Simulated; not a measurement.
# YPt3, a composed functional: a self-consistent calculation at fixed positions

Program: an electronic-structure code (development build), plane waves with its own PAW datasets. The cell is a crystal's, with a point defect. It was generated, and needn't be a real material.

## Input

Lengths are in Å, energies in eV and positions fractional. Keys for the starting density, mixing and convergence are left out.

```yaml
crystal:
  lattice:
    - [4.111223, -0.027851, 0.010378]
    - [-0.027851, 4.23578, 0.019146]
    - [0.010378, 0.019146, 3.776761]
  atoms:
    - { symbol: "Y", position: [0.99327, 0.494076, 0.496778] }
    - { symbol: Pt, position: [0.500994, 0.011542, 0.488514] }
    - { symbol: Pt, position: [0.491174, 0.501649, 0.005157] }
    - { symbol: Pt, position: [0.995735, 0.007102, 0.996853] }
kpoints:
  mp_grid: { grid: [5, 4, 5], shift: [0.0, 0.5, 0.0] }
magnetization:
  spin_polarized: false
scf:
  occupations: { method: fermi_dirac, width: 0.053 }
  lower_state_search: "off"
hamiltonian:
  pseudopotentials: { kind: paw }
  xc: { exchange: { pbe: 0.71, rpw86: 0.29 }, correlation: lyp }
basis:
  ecutwfc: 420
```

## Result

- Free energy: -41456.1429 eV per cell, -10364.0357 eV per atom (its zero depends on the PAW datasets)
- Energy extrapolated to zero smearing: -41456.1301 eV per cell
- Valence electrons: 65
- k-points at the start of the run: 50
- Spin: not polarised

Electrons near each atom are the smooth valence density's integral over a sphere (radii in Å: Y 1.40, Pt 1.40). The spheres may overlap, only waves up to 11 Å⁻¹ are summed, and the values aren't ionic charges.

| Atom | Electrons |
|---|---|
| Y 1 | 9.27 |
| Pt 2 | 17.13 |
| Pt 3 | 17.15 |
| Pt 4 | 17.15 |

Long-wave Fourier components of the smooth valence density, as its integral over the cell times exp(-iG·r), in electrons:

| h k l | d, Å | Re | Im |
|---|---|---|---|
| 0 1 0 | 4.235 | 6.48 | -1.76 |
| 1 0 0 | 4.111 | -6.45 | 0.00 |
| 0 0 1 | 3.777 | 6.31 | -1.24 |
| 1 -1 0 | 2.970 | 5.54 | 0.75 |
| 1 1 0 | 2.930 | 5.56 | 0.71 |
| 0 1 1 | 2.832 | -5.35 | 0.49 |
| 0 1 -1 | 2.805 | -5.23 | 0.67 |
| 1 0 1 | 2.789 | 5.27 | 0.60 |
| 1 0 -1 | 2.774 | 5.28 | -1.71 |
| 1 -1 -1 | 2.338 | 28.1 | 1.12 |
| 1 -1 1 | 2.331 | 28.0 | 2.23 |
| 1 1 1 | 2.327 | 28.0 | 0.43 |
| 1 1 -1 | 2.304 | 27.5 | -0.67 |
| 0 2 0 | 2.118 | 24.1 | -1.56 |

This state isn't known to be the ground state.
